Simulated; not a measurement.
# F6Ti2K2, r2SCAN: a self-consistent calculation at fixed positions

Program: an electronic-structure code (development build), plane waves with its own PAW datasets. The cell is a known structure type with other elements put in, then strained and with its atoms displaced. It was generated, and needn't be a real material.

## Input

Lengths are in Å, energies in eV and positions fractional. Keys for the starting density, mixing and convergence are left out.

```yaml
crystal:
  lattice:
    - [-0.424644, 5.967745, -0.057267]
    - [2.753615, 2.920336, 4.361629]
    - [2.75522, 3.004775, -4.419987]
  atoms:
    - { symbol: F, position: [0.976137, 0.251604, 0.227515] }
    - { symbol: F, position: [0.078739, 0.745253, 0.742775] }
    - { symbol: F, position: [0.477076, 0.236351, 0.792605] }
    - { symbol: F, position: [0.503086, 0.767094, 0.234608] }
    - { symbol: F, position: [0.417096, 0.307963, 0.297422] }
    - { symbol: F, position: [0.570803, 0.724775, 0.709042] }
    - { symbol: Ti, position: [0.499548, 0.491838, 0.486449] }
    - { symbol: K, position: [0.001433, 0.253981, 0.761929] }
    - { symbol: K, position: [0.002801, 0.748512, 0.242664] }
    - { symbol: Ti, position: [0.498257, 0.999316, 0.001196] }
kpoints:
  mp_grid: { grid: [4, 4, 4], shift: [0.0, 0.0, 0.0] }
magnetization:
  spin_polarized: false
scf:
  occupations: { method: tetrahedron }
  lower_state_search: "off"
hamiltonian:
  pseudopotentials: { kind: paw }
  xc: r2scan
basis:
  ecutwfc: 500
```

## Result

- Free energy: -12962.6379 eV per cell, -1296.2638 eV per atom (its zero depends on the PAW datasets)
- Valence electrons: 84
- k-points at the start of the run: 36
- Spin: not polarised

Electrons near each atom are the smooth valence density's integral over a sphere (radii in Å: F 0.96, Ti 1.40, K 1.40). The spheres may overlap, only waves up to 11 Å⁻¹ are summed, and the values aren't ionic charges.

| Atom | Electrons |
|---|---|
| F 1 | 6.73 |
| F 2 | 6.77 |
| F 3 | 6.75 |
| F 4 | 6.74 |
| F 5 | 6.79 |
| F 6 | 6.76 |
| Ti 7 | 11.40 |
| K 8 | 7.82 |
| K 9 | 7.81 |
| Ti 10 | 11.12 |

Long-wave Fourier components of the smooth valence density, as its integral over the cell times exp(-iG·r), in electrons:

| h k l | d, Å | Re | Im |
|---|---|---|---|
| 1 0 1 | 4.978 | 1.48 | 0.35 |
| 0 0 1 | 4.910 | 0.32 | -0.96 |
| 0 1 0 | 4.902 | -2.53 | -0.12 |
| 1 1 0 | 4.890 | -1.52 | -0.22 |
| 0 1 -1 | 4.390 | 18.3 | -3.32 |
| 1 0 0 | 4.374 | -17.2 | -3.58 |
| 1 1 1 | 4.045 | -16.7 | -1.54 |
| 1 -1 1 | 3.119 | -14.1 | -2.34 |
| 1 1 -1 | 3.079 | -14.2 | -0.74 |
| 1 0 2 | 2.996 | -13.1 | -2.15 |
| 2 1 1 | 2.982 | 17.1 | 3.56 |
| 0 1 1 | 2.958 | 15.1 | -0.29 |
| 1 2 0 | 2.954 | -13.4 | -0.41 |
| 1 -1 2 | 2.648 | 5.20 | 0.36 |

This state isn't known to be the ground state.
